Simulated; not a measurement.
# PbTe, r2SCAN: a self-consistent calculation at fixed positions

Program: an electronic-structure code (development build), plane waves with its own PAW datasets. The cell matches entry 9000003 of the Crystallography Open Database, at 1.004 times its volume per atom.

## Input

Lengths are in Å, energies in eV and positions fractional. Keys for the starting density, mixing and convergence are left out.

```yaml
crystal:
  lattice:
    - [0.0, 3.17479353, 3.17479353]
    - [3.17479353, 0.0, 3.17479353]
    - [3.17479353, 3.17479353, 0.0]
  atoms:
    - { symbol: Pb, position: [0.0, 0.0, 0.0] }
    - { symbol: Te, position: [0.5, 0.5, 0.5] }
kpoints:
  mp_grid: { grid: [5, 5, 5], shift: [0.0, 0.0, 0.0] }
magnetization:
  spin_polarized: false
scf:
  occupations: { method: fermi_dirac }
  lower_state_search: "off"
hamiltonian:
  pseudopotentials: { kind: paw }
  xc: r2scan
basis:
  ecutwfc: 500
```

## Result

- Free energy: -18916.6121 eV per cell, -9458.3061 eV per atom (its zero depends on the PAW datasets)
- Energy extrapolated to zero smearing: -18916.6120 eV per cell
- Valence electrons: 30
- k-points at the start of the run: 10
- Spin: not polarised

Electrons near each atom are the smooth valence density's integral over a sphere (radii in Å: Pb 1.40, Te 1.40). The spheres may overlap, only waves up to 11 Å⁻¹ are summed, and the values aren't ionic charges.

| Atom | Electrons |
|---|---|
| Pb 1 | 11.91 |
| Te 2 | 14.16 |

Long-wave Fourier components of the smooth valence density, as its integral over the cell times exp(-iG·r), in electrons:

| h k l | d, Å | Re | Im |
|---|---|---|---|
| 0 1 0 | 3.666 | -2.09 | 0.00 |
| 1 0 0 | 3.666 | -2.09 | 0.00 |
| 0 0 1 | 3.666 | -2.09 | 0.00 |
| 1 1 1 | 3.666 | -2.09 | 0.00 |
| 0 1 1 | 3.175 | 17.8 | 0.00 |
| 1 0 1 | 3.175 | 17.8 | 0.00 |
| 1 1 0 | 3.175 | 17.8 | 0.00 |
| 1 -1 0 | 2.245 | 12.1 | 0.00 |
| 0 1 -1 | 2.245 | 12.1 | 0.00 |
| 1 0 -1 | 2.245 | 12.1 | 0.00 |
| 1 2 1 | 2.245 | 12.1 | 0.00 |
| 2 1 1 | 2.245 | 12.1 | 0.00 |
| 1 1 2 | 2.245 | 12.1 | 0.00 |
| 0 1 2 | 1.915 | -1.61 | 0.00 |

This state isn't known to be the ground state.
